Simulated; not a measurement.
# Os4Si4Sm2, r2SCAN: a self-consistent calculation at fixed positions

Program: an electronic-structure code (development build), plane waves with its own PAW datasets. The cell is strained, with displaced atoms. It was generated, and needn't be a real material.

## Input

Lengths are in Å, energies in eV and positions fractional. Keys for the starting density, mixing and convergence are left out.

```yaml
crystal:
  lattice:
    - [-1.863764, 6.167717, 4.913679]
    - [4.130647, 0.073614, 0.077074]
    - [2.010992, 2.231835, -5.074596]
  atoms:
    - { symbol: Os, position: [0.373009, 0.218164, 0.878453] }
    - { symbol: Os, position: [0.849281, 0.202411, 0.358356] }
    - { symbol: Os, position: [0.112452, 0.712746, 0.638286] }
    - { symbol: Os, position: [0.62454, 0.740675, 0.110342] }
    - { symbol: Si, position: [0.196849, 0.326109, 0.470023] }
    - { symbol: Si, position: [0.687386, 0.369978, 0.885905] }
    - { symbol: Si, position: [0.288098, 0.633474, 0.072755] }
    - { symbol: Si, position: [0.825376, 0.645315, 0.531676] }
    - { symbol: Sm, position: [0.010507, 0.978269, 0.057687] }
    - { symbol: Sm, position: [0.485849, 0.002721, 0.559331] }
kpoints:
  mp_grid: { grid: [3, 5, 4], shift: [0.0, 0.5, 0.0] }
magnetization:
  spin_polarized: false
scf:
  occupations: { method: gaussian, width: 0.022 }
  lower_state_search: standard
hamiltonian:
  pseudopotentials: { kind: paw }
  xc: r2scan
basis:
  ecutwfc: 500
```

## Result

- Free energy: -64657.3527 eV per cell, -6465.7353 eV per atom (its zero depends on the PAW datasets)
- Energy extrapolated to zero smearing: -64657.3510 eV per cell
- Valence electrons: 112
- k-points at the start of the run: 31
- Spin: not polarised

Electrons near each atom are the smooth valence density's integral over a sphere (radii in Å: Os 1.40, Si 1.40, Sm 1.40). The spheres may overlap, only waves up to 11 Å⁻¹ are summed, and the values aren't ionic charges.

| Atom | Electrons |
|---|---|
| Os 1 | 15.11 |
| Os 2 | 15.09 |
| Os 3 | 15.19 |
| Os 4 | 14.93 |
| Si 5 | 3.99 |
| Si 6 | 3.76 |
| Si 7 | 3.77 |
| Si 8 | 4.48 |
| Sm 9 | 13.74 |
| Sm 10 | 13.83 |

Long-wave Fourier components of the smooth valence density, as the integral over the cell of the density times exp(-iG·r), in electrons:

| h k l | d, Å | Re | Im |
|---|---|---|---|
| 1 0 0 | 7.649 | -0.35 | -0.34 |
| 0 0 1 | 5.365 | 2.05 | 1.31 |
| 1 0 -1 | 5.067 | -28.5 | 7.10 |
| 1 0 1 | 3.931 | 17.0 | -7.70 |
| 0 1 0 | 3.873 | 19.1 | 1.49 |
| 2 0 0 | 3.824 | 13.5 | -0.09 |
| 1 -1 -1 | 3.773 | 11.8 | 7.45 |
| 0 1 1 | 3.683 | 0.09 | -0.53 |
| 1 -1 0 | 3.625 | -1.03 | -3.13 |
| 2 0 -1 | 3.596 | -0.23 | -7.31 |
| 1 1 0 | 3.308 | -1.27 | 3.86 |
| 2 -1 -1 | 3.147 | 0.48 | -1.89 |
| 1 1 1 | 2.997 | -13.8 | -14.9 |
| 2 -1 0 | 2.890 | -15.0 | 1.78 |

This state isn't known to be the ground state. Spin polarisation was switched off, and a magnetic state may lie much lower.
